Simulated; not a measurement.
# F6MnCs2Na, r2SCAN: a self-consistent calculation at fixed positions

Program: an electronic-structure code (development build), plane waves with its own PAW datasets. The cell is a known structure type with other elements put in, at an estimated volume. It was generated, and needn't be a real material.

## Input

Lengths are in Å, energies in eV and positions fractional. Keys for the starting density, mixing and convergence are left out.

```yaml
crystal:
  lattice:
    - [0.0, 5.973269, 0.0]
    - [5.973269, 0.0, 0.0]
    - [2.986634, 2.986634, -4.372655]
  atoms:
    - { symbol: F, position: [0.231, 0.231, 0.538] }
    - { symbol: F, position: [0.769, 0.769, 0.462] }
    - { symbol: Mn, position: [0.0, 0.0, 0.0] }
    - { symbol: Cs, position: [0.75, 0.25, 0.5] }
    - { symbol: Cs, position: [0.25, 0.75, 0.5] }
    - { symbol: F, position: [0.221, 0.221, 0.0] }
    - { symbol: F, position: [0.221, 0.779, 0.0] }
    - { symbol: F, position: [0.779, 0.779, 0.0] }
    - { symbol: F, position: [0.779, 0.221, 0.0] }
    - { symbol: Na, position: [0.5, 0.5, 0.0] }
kpoints:
  mp_grid: { grid: [4, 4, 4], shift: [0.0, 0.0, 0.0] }
magnetization:
  spin_polarized: false
scf:
  occupations: { method: gaussian, width: 0.0138 }
  lower_state_search: "off"
hamiltonian:
  pseudopotentials: { kind: paw }
  xc: r2scan
basis:
  ecutwfc: 500
```

## Result

- Free energy: -21632.9077 eV per cell, -2163.2908 eV per atom (its zero depends on the PAW datasets)
- Energy extrapolated to zero smearing: -21632.9032 eV per cell
- Valence electrons: 84
- k-points at the start of the run: 13
- Spin: not polarised

Electrons near each atom are the smooth valence density's integral over a sphere (radii in Å: F 0.96, Mn 1.40, Cs 1.40, Na 1.40). The spheres may overlap, only waves up to 11 Å⁻¹ are summed, and the values aren't ionic charges.

| Atom | Electrons |
|---|---|
| F 1 | 6.73 |
| F 2 | 6.73 |
| Mn 3 | 15.48 |
| Cs 4 | 6.73 |
| Cs 5 | 6.73 |
| F 6 | 6.75 |
| F 7 | 6.75 |
| F 8 | 6.75 |
| F 9 | 6.75 |
| Na 10 | 8.31 |

Long-wave Fourier components of the smooth valence density, as its integral over the cell times exp(-iG·r), in electrons:

| h k l | d, Å | Re | Im |
|---|---|---|---|
| 0 1 0 | 4.933 | 11.1 | 0.00 |
| 0 1 1 | 4.933 | 11.1 | 0.00 |
| 1 0 0 | 4.933 | 11.1 | 0.00 |
| 1 0 1 | 4.933 | 11.1 | 0.00 |
| 0 0 1 | 4.373 | 22.2 | 0.00 |
| 1 1 1 | 4.224 | 22.8 | 0.00 |
| 1 -1 0 | 4.224 | 22.8 | 0.00 |
| 1 1 2 | 3.038 | 13.0 | 0.00 |
| 1 1 0 | 3.038 | 13.0 | 0.00 |
| 1 -1 1 | 3.038 | 13.0 | 0.00 |
| 1 -1 -1 | 3.038 | 13.0 | 0.00 |
| 0 2 1 | 2.987 | 13.2 | 0.00 |
| 2 0 1 | 2.987 | 13.2 | 0.00 |
| 0 1 2 | 2.620 | 3.19 | 0.00 |

This state isn't known to be the ground state.
